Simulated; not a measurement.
# O8Ta2Lu2, a composed functional: a self-consistent calculation at fixed positions

Program: an electronic-structure code (development build), plane waves with its own PAW datasets. The cell is strained, with displaced atoms. It was generated, and needn't be a real material.

## Input

Lengths are in Å, energies in eV and positions fractional. Keys for the starting density, mixing and convergence are left out.

```yaml
crystal:
  lattice:
    - [5.346658, -0.001964, -0.000346]
    - [-0.002033, 5.532149, 0.000577]
    - [-0.547396, 0.000736, 5.136236]
  atoms:
    - { symbol: O, position: [0.084034, 0.080163, 0.249759] }
    - { symbol: O, position: [0.399302, 0.086428, 0.727381] }
    - { symbol: O, position: [0.89523, 0.920733, 0.748507] }
    - { symbol: O, position: [0.590996, 0.91997, 0.241162] }
    - { symbol: O, position: [0.491122, 0.426327, 0.277459] }
    - { symbol: O, position: [0.99785, 0.436273, 0.736432] }
    - { symbol: O, position: [0.48591, 0.581415, 0.724399] }
    - { symbol: O, position: [0.020625, 0.549777, 0.265265] }
    - { symbol: Ta, position: [0.268973, 0.290015, 0.012297] }
    - { symbol: Ta, position: [0.744252, 0.686883, 0.990684] }
    - { symbol: Lu, position: [0.247039, 0.763984, 0.507562] }
    - { symbol: Lu, position: [0.733341, 0.224846, 0.510633] }
kpoints:
  mp_grid: { grid: [4, 3, 4], shift: [0.0, 0.0, 0.5] }
magnetization:
  spin_polarized: false
scf:
  occupations: { method: fermi_dirac }
  lower_state_search: "off"
hamiltonian:
  pseudopotentials: { kind: paw }
  xc: { exchange: { slater: 0.52, b88: 0.48 }, correlation: pbe }
basis:
  ecutwfc: 420
```

## Result

- Free energy: -53188.4740 eV per cell, -4432.3728 eV per atom (its zero depends on the PAW datasets)
- Energy extrapolated to zero smearing: -53188.4740 eV per cell
- Valence electrons: 124
- k-points at the start of the run: 24
- Spin: not polarised

Electrons near each atom are the smooth valence density's integral over a sphere (radii in Å: O 0.95, Ta 1.40, Lu 1.40). The spheres may overlap, only waves up to 11 Å⁻¹ are summed, and the values aren't ionic charges.

| Atom | Electrons |
|---|---|
| O 1 | 5.61 |
| O 2 | 5.66 |
| O 3 | 5.63 |
| O 4 | 5.61 |
| O 5 | 5.81 |
| O 6 | 5.69 |
| O 7 | 5.82 |
| O 8 | 5.70 |
| Ta 9 | 11.44 |
| Ta 10 | 11.30 |
| Lu 11 | 23.41 |
| Lu 12 | 23.24 |

Long-wave Fourier components of the smooth valence density, as the integral over the cell of the density times exp(-iG·r), in electrons:

| h k l | d, Å | Re | Im |
|---|---|---|---|
| 0 1 0 | 5.532 | -1.70 | -0.72 |
| 1 0 0 | 5.316 | -3.25 | -1.21 |
| 0 0 1 | 5.136 | -26.7 | 2.22 |
| 1 0 -1 | 3.907 | 3.53 | 1.14 |
| 1 -1 0 | 3.835 | -18.2 | -0.47 |
| 1 1 0 | 3.832 | 17.4 | 3.98 |
| 0 1 1 | 3.764 | -9.36 | 0.34 |
| 0 1 -1 | 3.764 | -6.08 | -0.44 |
| 1 0 1 | 3.513 | -0.37 | 0.67 |
| 1 -1 -1 | 3.192 | 47.4 | 2.09 |
| 1 1 -1 | 3.190 | -48.2 | -5.63 |
| 1 -1 1 | 2.966 | 46.3 | -1.69 |
| 1 1 1 | 2.965 | -44.7 | -2.00 |
| 0 2 0 | 2.766 | -21.0 | -3.45 |

This state isn't known to be the ground state.
